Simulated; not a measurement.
# La2Ni2Mg4, PBE: a self-consistent calculation at fixed positions

Program: an electronic-structure code (development build), plane waves with its own PAW datasets. The cell is strained, with displaced atoms. It was generated, and needn't be a real material.

## Input

Lengths are in Å, energies in eV and positions fractional. Keys for the starting density, mixing and convergence are left out.

```yaml
crystal:
  lattice:
    - [4.095048, -0.034229, 0.009483]
    - [2.089243, -5.052084, 0.0036]
    - [-0.018758, -0.001853, -8.14142]
  atoms:
    - { symbol: La, position: [0.457539, 0.174286, 0.723323] }
    - { symbol: La, position: [0.572714, 0.880582, 0.254858] }
    - { symbol: Ni, position: [0.715945, 0.580961, 0.794788] }
    - { symbol: Ni, position: [0.337292, 0.403859, 0.26419] }
    - { symbol: Mg, position: [0.184554, 0.678716, 0.955778] }
    - { symbol: Mg, position: [0.832117, 0.299605, 0.461375] }
    - { symbol: Mg, position: [0.837157, 0.380431, 0.031905] }
    - { symbol: Mg, position: [0.140517, 0.657002, 0.539052] }
kpoints:
  mp_grid: { grid: [5, 4, 3], shift: [0.0, 0.0, 0.0] }
magnetization:
  spin_polarized: false
scf:
  occupations: { method: fermi_dirac }
  lower_state_search: "off"
hamiltonian:
  pseudopotentials: { kind: paw }
  xc: pbe
basis:
  ecutwfc: 420
```

## Result

- Free energy: -31874.6357 eV per cell, -3984.3295 eV per atom (its zero depends on the PAW datasets)
- Energy extrapolated to zero smearing: -31874.5632 eV per cell
- Valence electrons: 98
- k-points at the start of the run: 31
- Spin: not polarised

Electrons near each atom are the smooth valence density's integral over a sphere (radii in Å: La 1.40, Ni 1.38, Mg 1.40). The spheres may overlap, only waves up to 11 Å⁻¹ are summed, and the values aren't ionic charges.

| Atom | Electrons |
|---|---|
| La 1 | 8.32 |
| La 2 | 8.31 |
| Ni 3 | 17.72 |
| Ni 4 | 17.63 |
| Mg 5 | 9.23 |
| Mg 6 | 9.19 |
| Mg 7 | 9.34 |
| Mg 8 | 9.14 |

Long-wave Fourier components of the smooth valence density, as its integral over the cell times exp(-iG·r), in electrons:

| h k l | d, Å | Re | Im |
|---|---|---|---|
| 0 0 1 | 8.141 | 1.42 | 0.00 |
| 0 1 0 | 5.034 | -36.2 | -2.02 |
| 0 1 1 | 4.283 | -18.6 | 3.94 |
| 0 1 -1 | 4.281 | 7.04 | 8.73 |
| 0 0 2 | 4.071 | -11.5 | 10.4 |
| 1 1 0 | 3.815 | -0.02 | 3.14 |
| 1 0 0 | 3.771 | -5.33 | 3.13 |
| 1 1 -1 | 3.460 | -18.0 | -7.70 |
| 1 1 1 | 3.449 | 15.3 | -10.6 |
| 1 0 -1 | 3.428 | 15.5 | -0.48 |
| 1 0 1 | 3.416 | -17.1 | 8.79 |
| 0 1 2 | 3.166 | 0.56 | -4.80 |
| 0 1 -2 | 3.165 | 6.53 | 10.8 |
| 1 1 -2 | 2.789 | 15.1 | -5.58 |

This state isn't known to be the ground state.
